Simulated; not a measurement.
# Co2Si4Er4, r2SCAN +U: a self-consistent calculation at fixed positions

Program: an electronic-structure code (development build), plane waves with its own PAW datasets. The cell is a known structure type with other elements put in, then strained and with its atoms displaced. It was generated, and needn't be a real material.

## Input

Lengths are in Å, energies in eV and positions fractional. Keys for the starting density, mixing and convergence are left out.

```yaml
crystal:
  lattice:
    - [0.013958, 4.001035, 0.01109]
    - [5.050395, -1.982896, -0.005417]
    - [-0.461197, 1.975536, -8.420679]
  atoms:
    - { symbol: Co, position: [0.25511, 0.920315, 0.371907] }
    - { symbol: Co, position: [0.749208, 0.100064, 0.631492] }
    - { symbol: Si, position: [0.341896, 0.267201, 0.561841] }
    - { symbol: Si, position: [0.62734, 0.707437, 0.434255] }
    - { symbol: Si, position: [0.508675, 0.897272, 0.88717] }
    - { symbol: Si, position: [0.506147, 0.114138, 0.119198] }
    - { symbol: Er, position: [0.992761, 0.658183, 0.667807] }
    - { symbol: Er, position: [0.991688, 0.338125, 0.335596] }
    - { symbol: Er, position: [0.201208, 0.2588, 0.887064] }
    - { symbol: Er, position: [0.81405, 0.719823, 0.106055] }
kpoints:
  mp_grid: { grid: [5, 4, 2], shift: [0.5, 0.0, 0.5] }
magnetization:
  spin_polarized: false
scf:
  occupations: { method: methfessel_paxton, width: 0.0109 }
hamiltonian:
  pseudopotentials: { kind: paw }
  xc: r2scan
  hubbard:
    projectors: all-electron-ortho-atomic
    sites:
      - { species: Co, l: d, u_eff: 1.82 }
      - { species: Er, l: f, u_eff: 3.82 }
basis:
  ecutwfc: 500
```

## Result

- Free energy: -61203.6770 eV per cell, -6120.3677 eV per atom (its zero depends on the PAW datasets)
- Energy extrapolated to zero smearing: -61203.6771 eV per cell
- Valence electrons: 138
- k-points at the start of the run: 20
- Spin: not polarised

Electrons near each atom are the smooth valence density's integral over a sphere (radii in Å: Co 1.39, Si 1.40, Er 1.40). The spheres may overlap, only waves up to 11 Å⁻¹ are summed, and the values aren't ionic charges.

| Atom | Electrons |
|---|---|
| Co 1 | 17.07 |
| Co 2 | 17.11 |
| Si 3 | 3.91 |
| Si 4 | 3.71 |
| Si 5 | 3.79 |
| Si 6 | 3.76 |
| Er 7 | 20.23 |
| Er 8 | 20.26 |
| Er 9 | 20.26 |
| Er 10 | 20.21 |

Eigenvalues of the Hubbard occupation matrices (for one spin):

- Co 1 3d: 0.72 0.79 0.81 0.83 0.86
- Co 2 3d: 0.71 0.79 0.81 0.84 0.85
- Er 7 4f: 0.00 0.95 0.96 0.97 0.99 0.99 1.00
- Er 8 4f: 0.01 0.92 0.98 0.98 0.99 0.99 0.99
- Er 9 4f: 0.00 0.94 0.96 0.97 0.99 0.99 0.99
- Er 10 4f: 0.00 0.94 0.96 0.98 0.99 0.99 1.00

Long-wave Fourier components of the smooth valence density, as its integral over the cell times exp(-iG·r), in electrons:

| h k l | d, Å | Re | Im |
|---|---|---|---|
| 0 0 1 | 8.426 | -12.5 | 0.96 |
| 0 1 0 | 5.050 | 4.51 | -2.44 |
| 0 1 -1 | 4.441 | -14.9 | 0.99 |
| 0 1 1 | 4.229 | 0.37 | 2.27 |
| 0 0 2 | 4.213 | -8.79 | 0.77 |
| 1 0 0 | 3.660 | 37.9 | 1.03 |
| 1 -1 1 | 3.636 | 33.4 | -0.56 |
| 1 0 1 | 3.621 | -7.59 | -0.35 |
| 1 -1 0 | 3.613 | -3.67 | -4.68 |
| 0 1 -2 | 3.327 | -28.9 | -1.68 |
| 0 1 2 | 3.150 | 39.7 | 4.08 |
| 1 0 -1 | 3.144 | -7.12 | -0.20 |
| 1 -1 2 | 3.118 | -1.04 | 1.16 |
| 1 -1 -1 | 3.075 | 37.9 | -3.05 |

This state isn't known to be the ground state.
